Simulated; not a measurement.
# Ce4N2Cl6, BLYP: a self-consistent calculation at fixed positions

Program: an electronic-structure code (development build), plane waves with its own PAW datasets. The cell is a slab in vacuum. It was generated, and needn't be a real material.

## Input

Lengths are in Å, energies in eV and positions fractional. Keys for the starting density, mixing and convergence are left out.

```yaml
crystal:
  lattice:
    - [6.110854, 0.0, 0.0]
    - [-2.970182, -7.606491, 0.0]
    - [0.0, 0.0, 17.009962]
  atoms:
    - { symbol: Ce, position: [0.002333, 0.003731, 0.185622] }
    - { symbol: Ce, position: [0.751444, 0.56376, 0.208538] }
    - { symbol: Ce, position: [0.420132, 0.871798, 0.289875] }
    - { symbol: Ce, position: [0.351913, 0.691856, 0.105843] }
    - { symbol: "N", position: [0.151852, 0.794036, 0.190355] }
    - { symbol: "N", position: [0.636307, 0.774924, 0.191846] }
    - { symbol: Cl, position: [0.224883, 0.990782, 0.020097] }
    - { symbol: Cl, position: [0.729915, 0.980774, 0.020909] }
    - { symbol: Cl, position: [0.226233, 0.401201, 0.194554] }
    - { symbol: Cl, position: [0.591309, 0.183076, 0.20729] }
    - { symbol: Cl, position: [0.785419, 0.538593, 0.067099] }
    - { symbol: Cl, position: [0.039039, 0.04358, 0.332536] }
kpoints:
  mp_grid: { grid: [3, 3, 1], shift: [0.0, 0.5, 0.0] }
magnetization:
  spin_polarized: false
scf:
  occupations: { method: fermi_dirac }
  lower_state_search: "off"
hamiltonian:
  pseudopotentials: { kind: paw }
  xc: blyp
basis:
  ecutwfc: 420
```

## Result

- Free energy: -33677.7431 eV per cell, -2806.4786 eV per atom (its zero depends on the PAW datasets)
- Energy extrapolated to zero smearing: -33677.1598 eV per cell
- Valence electrons: 100
- k-points at the start of the run: 5
- Spin: not polarised

Electrons near each atom are the smooth valence density's integral over a sphere (radii in Å: Ce 1.40, N 1.02, Cl 1.28). The spheres may overlap, only waves up to 11 Å⁻¹ are summed, and the values aren't ionic charges.

| Atom | Electrons |
|---|---|
| Ce 1 | 9.46 |
| Ce 2 | 9.62 |
| Ce 3 | 9.44 |
| Ce 4 | 9.47 |
| N 5 | 4.97 |
| N 6 | 5.05 |
| Cl 7 | 6.13 |
| Cl 8 | 6.14 |
| Cl 9 | 6.28 |
| Cl 10 | 6.25 |
| Cl 11 | 6.28 |
| Cl 12 | 6.27 |

Long-wave Fourier components of the smooth valence density, as its integral over the cell times exp(-iG·r), in electrons:

| h k l | d, Å | Re | Im |
|---|---|---|---|
| 0 0 1 | 17.010 | 38.3 | -72.8 |
| 0 0 2 | 8.505 | -26.8 | -34.3 |
| 0 1 0 | 7.606 | 16.7 | 21.0 |
| 0 1 1 | 6.944 | 16.0 | 1.63 |
| 0 1 -1 | 6.944 | -14.0 | 18.9 |
| 1 0 0 | 5.692 | -1.19 | -1.03 |
| 0 0 3 | 5.670 | -11.3 | 9.26 |
| 0 1 2 | 5.670 | 10.5 | 6.75 |
| 0 1 -2 | 5.670 | -10.7 | -13.7 |
| 1 -1 0 | 5.648 | 3.59 | -1.91 |
| 1 0 1 | 5.398 | -2.96 | 3.74 |
| 1 0 -1 | 5.398 | 0.09 | 1.26 |
| 1 -1 1 | 5.361 | -1.20 | -4.92 |
| 1 -1 -1 | 5.361 | 0.99 | 1.78 |

This state isn't known to be the ground state.
